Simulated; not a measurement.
# Fe4C4O12, PBE +U: a self-consistent calculation at fixed positions

Program: an electronic-structure code (development build), plane waves with its own PAW datasets. The cell matches entry 9015604 of the Crystallography Open Database, at 1.043 times its volume per atom.

## Input

Lengths are in Å, energies in eV and positions fractional. Keys for the starting density, mixing and convergence are left out.

```yaml
crystal:
  lattice:
    - [0.0, 2.64861289, 9.06078039]
    - [4.58752378, 0.0, 0.0]
    - [0.0, -2.64861289, 4.5303902]
  atoms:
    - { symbol: Fe, position: [0.0, 0.0, 0.0], spin: 4.0 }
    - { symbol: Fe, position: [0.5, 0.5, 0.0], spin: 4.0 }
    - { symbol: Fe, position: [0.0, 0.5, 0.5], spin: -4.0 }
    - { symbol: Fe, position: [0.5, 0.0, 0.5], spin: -4.0 }
    - { symbol: C, position: [0.25, 0.0, 0.25] }
    - { symbol: C, position: [0.75, 0.5, 0.25] }
    - { symbol: C, position: [0.25, 0.5, 0.75] }
    - { symbol: C, position: [0.75, 0.0, 0.75] }
    - { symbol: O, position: [0.25, 0.28, 0.25] }
    - { symbol: O, position: [0.75, 0.78, 0.25] }
    - { symbol: O, position: [0.39, 0.86, 0.97] }
    - { symbol: O, position: [0.89, 0.36, 0.97] }
    - { symbol: O, position: [0.11, 0.86, 0.53] }
    - { symbol: O, position: [0.61, 0.36, 0.53] }
    - { symbol: O, position: [0.25, 0.22, 0.75] }
    - { symbol: O, position: [0.75, 0.72, 0.75] }
    - { symbol: O, position: [0.11, 0.64, 0.03] }
    - { symbol: O, position: [0.61, 0.14, 0.03] }
    - { symbol: O, position: [0.39, 0.64, 0.47] }
    - { symbol: O, position: [0.89, 0.14, 0.47] }
kpoints:
  mp_grid: { grid: [3, 4, 5], shift: [0.0, 0.5, 0.5] }
magnetization:
  spin_polarized: true
scf:
  occupations: { method: fermi_dirac }
hamiltonian:
  pseudopotentials: { kind: paw }
  xc: pbe
  hubbard:
    projectors: all-electron-ortho-atomic
    sites: [{ species: Fe, l: d, u_eff: 3.25 }]
basis:
  ecutwfc: 420
```

## Result

- Free energy: -25723.2251 eV per cell, -1286.1613 eV per atom (its zero depends on the PAW datasets)
- Energy extrapolated to zero smearing: -25723.2251 eV per cell
- Valence electrons: 152
- k-points at the start of the run: 30
- Spin: collinear
- Total spin moment of the cell: about 0.0 μB

Electrons near each atom are the smooth valence density's integral over a sphere (radii in Å: Fe 1.40, C 1.06, O 0.95). The spheres may overlap, only waves up to 11 Å⁻¹ are summed, and the values aren't ionic charges. The spin moments are the program's own, from other spheres that don't overlap.

| Atom | Electrons | Spin moment, μB |
|---|---|---|
| Fe 1 | 15.97 | 3.32 |
| Fe 2 | 15.97 | 3.32 |
| Fe 3 | 15.97 | -3.32 |
| Fe 4 | 15.97 | -3.32 |
| C 5 | 6.00 | 0.00 |
| C 6 | 6.00 | 0.00 |
| C 7 | 6.00 | 0.00 |
| C 8 | 6.00 | 0.00 |
| O 9 | 6.05 | 0.00 |
| O 10 | 6.05 | 0.00 |
| O 11 | 6.05 | 0.00 |
| O 12 | 6.05 | 0.00 |
| O 13 | 6.05 | 0.00 |
| O 14 | 6.05 | 0.00 |
| O 15 | 6.05 | 0.00 |
| O 16 | 6.05 | 0.00 |
| O 17 | 6.05 | 0.00 |
| O 18 | 6.05 | 0.00 |
| O 19 | 6.05 | 0.00 |
| O 20 | 6.05 | 0.00 |

Long-wave Fourier components of the smooth valence density, as its integral over the cell times exp(-iG·r), in electrons:

| h k l | d, Å | Re | Im |
|---|---|---|---|
| 1 1 0 | 3.813 | 0.06 | 0.00 |
| 1 -1 0 | 3.813 | -0.06 | 0.00 |
| 2 0 0 | 3.430 | 27.2 | 0.00 |
| 1 1 1 | 3.430 | 27.3 | 0.00 |
| 1 -1 1 | 3.430 | 27.3 | 0.00 |
| 2 0 2 | 2.582 | 58.3 | 0.00 |
| 3 1 1 | 2.582 | 58.3 | 0.00 |
| 3 -1 1 | 2.582 | 58.3 | 0.00 |
| 1 1 -1 | 2.294 | 24.7 | 0.00 |
| 1 -1 -1 | 2.294 | 24.7 | 0.00 |
| 0 2 0 | 2.294 | 24.9 | 0.00 |
| 4 0 2 | 2.265 | -10.2 | 0.00 |
| 3 1 2 | 2.243 | 0.39 | 0.00 |
| 3 -1 2 | 2.243 | -0.39 | 0.00 |

This state isn't known to be the ground state.
